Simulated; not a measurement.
# Fe6Br6Bi2, r2SCAN: a self-consistent calculation at fixed positions

Program: an electronic-structure code (development build), plane waves with its own PAW datasets. The cell is a crystal's, with a point defect. It was generated, and needn't be a real material.

## Input

Lengths are in Å, energies in eV and positions fractional. Keys for the starting density, mixing and convergence are left out.

```yaml
crystal:
  lattice:
    - [9.179396, -0.171429, 0.05829]
    - [-4.73816, 7.915436, 0.161666]
    - [0.026327, 0.099513, 4.118273]
  atoms:
    - { symbol: Fe, position: [0.173087, 0.155669, 0.264663] }
    - { symbol: Fe, position: [0.031801, 0.176392, 0.763182] }
    - { symbol: Fe, position: [0.867636, 0.023973, 0.233909] }
    - { symbol: Fe, position: [0.828033, 0.84389, 0.743669] }
    - { symbol: Br, position: [0.968759, 0.825051, 0.220834] }
    - { symbol: Fe, position: [0.148329, 0.978434, 0.755145] }
    - { symbol: Bi, position: [0.66804, 0.320217, 0.261093] }
    - { symbol: Bi, position: [0.326651, 0.66583, 0.75267] }
    - { symbol: Br, position: [0.037828, 0.340053, 0.244712] }
    - { symbol: Br, position: [0.685061, 0.055918, 0.757095] }
    - { symbol: Fe, position: [0.627357, 0.674937, 0.237527] }
    - { symbol: Br, position: [0.951322, 0.641137, 0.753824] }
    - { symbol: Br, position: [0.324805, 0.958058, 0.261] }
    - { symbol: Br, position: [0.367078, 0.311048, 0.745802] }
kpoints:
  mp_grid: { grid: [3, 3, 5], shift: [0.0, 0.5, 0.5] }
magnetization:
  spin_polarized: false
scf:
  occupations: { method: fermi_dirac, width: 0.0537 }
  lower_state_search: "off"
hamiltonian:
  pseudopotentials: { kind: paw }
  xc: r2scan
basis:
  ecutwfc: 500
```

## Result

- Free energy: -68478.8232 eV per cell, -4891.3445 eV per atom (its zero depends on the PAW datasets)
- Energy extrapolated to zero smearing: -68478.6881 eV per cell
- Valence electrons: 168
- k-points at the start of the run: 23
- Spin: not polarised

Electrons near each atom are the smooth valence density's integral over a sphere (radii in Å: Fe 1.40, Br 1.40, Bi 1.40). The spheres may overlap, only waves up to 11 Å⁻¹ are summed, and the values aren't ionic charges.

| Atom | Electrons |
|---|---|
| Fe 1 | 15.79 |
| Fe 2 | 15.83 |
| Fe 3 | 15.84 |
| Fe 4 | 15.74 |
| Br 5 | 6.52 |
| Fe 6 | 15.76 |
| Bi 7 | 12.62 |
| Bi 8 | 12.61 |
| Br 9 | 6.21 |
| Br 10 | 6.05 |
| Fe 11 | 15.12 |
| Br 12 | 6.20 |
| Br 13 | 6.11 |
| Br 14 | 6.13 |

Long-wave Fourier components of the smooth valence density, as its integral over the cell times exp(-iG·r), in electrons:

| h k l | d, Å | Re | Im |
|---|---|---|---|
| 1 -1 0 | 8.048 | 51.7 | 9.11 |
| 0 1 0 | 7.819 | 39.2 | -1.90 |
| 1 0 0 | 7.784 | 33.2 | 3.89 |
| 1 -2 0 | 4.608 | 26.5 | -2.61 |
| 2 -1 0 | 4.587 | 16.7 | 10.7 |
| 1 1 0 | 4.460 | 18.8 | -17.8 |
| 0 0 1 | 4.114 | 2.42 | 0.35 |
| 2 -2 0 | 4.024 | 8.80 | 14.9 |
| 0 2 0 | 3.909 | -12.6 | -17.2 |
| 2 0 0 | 3.892 | -13.5 | -11.4 |
| 0 1 1 | 3.717 | -14.8 | 8.70 |
| 1 0 1 | 3.693 | 21.7 | 16.2 |
| 1 -1 -1 | 3.682 | 4.49 | 6.02 |
| 1 -1 1 | 3.644 | -1.51 | -1.17 |

This state isn't known to be the ground state.
